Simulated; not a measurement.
# InSb, a composed functional: a self-consistent calculation at fixed positions

Program: an electronic-structure code (development build), plane waves with its own PAW datasets. The cell is a crystal's, with a point defect. It was generated, and needn't be a real material.

## Input

Lengths are in Å, energies in eV and positions fractional. Keys for the starting density, mixing and convergence are left out.

```yaml
crystal:
  lattice:
    - [0.011532, 3.08841, 3.017415]
    - [3.048779, 0.007269, 3.021678]
    - [3.052984, 3.096878, 0.003064]
  atoms:
    - { symbol: In, position: [0.991863, 0.9746, 0.013991] }
    - { symbol: Sb, position: [0.485683, 0.487626, 0.507995] }
kpoints:
  mp_grid: { grid: [5, 5, 5], shift: [0.0, 0.0, 0.5] }
magnetization:
  spin_polarized: false
scf:
  occupations: { method: cold, width: 0.0362 }
  lower_state_search: "off"
hamiltonian:
  pseudopotentials: { kind: paw }
  xc:
    exchange: { pbe: { weight: 1.0, kappa: 0.901, mu: 0.1343 } }
    correlation: pbe
basis:
  ecutwfc: 420
```

## Result

- Free energy: -11935.4182 eV per cell, -5967.7091 eV per atom (its zero depends on the PAW datasets)
- Energy extrapolated to zero smearing: -11935.4182 eV per cell
- Valence electrons: 28
- k-points at the start of the run: 63
- Spin: not polarised

Electrons near each atom are the smooth valence density's integral over a sphere (radii in Å: In 1.40, Sb 1.40). The spheres may overlap, only waves up to 11 Å⁻¹ are summed, and the values aren't ionic charges.

| Atom | Electrons |
|---|---|
| In 1 | 11.38 |
| Sb 2 | 13.05 |

Long-wave Fourier components of the smooth valence density, as its integral over the cell times exp(-iG·r), in electrons:

| h k l | d, Å | Re | Im |
|---|---|---|---|
| 1 1 1 | 3.530 | -1.47 | -0.13 |
| 0 0 1 | 3.526 | -1.46 | -0.25 |
| 0 1 0 | 3.519 | -1.56 | 0.58 |
| 1 0 0 | 3.513 | -1.44 | -0.46 |
| 1 0 1 | 3.089 | 16.7 | 0.07 |
| 0 1 1 | 3.045 | 16.5 | 0.79 |
| 1 1 0 | 3.018 | 16.1 | 3.06 |
| 1 1 2 | 2.174 | 11.7 | 0.62 |
| 1 -1 0 | 2.163 | 11.7 | -0.50 |
| 0 1 -1 | 2.159 | 11.4 | 2.11 |
| 2 1 1 | 2.158 | 11.4 | 2.23 |
| 1 2 1 | 2.146 | 11.2 | 2.69 |
| 1 0 -1 | 2.141 | 11.4 | 1.60 |
| 2 1 2 | 1.859 | -1.03 | -0.46 |

This state isn't known to be the ground state.
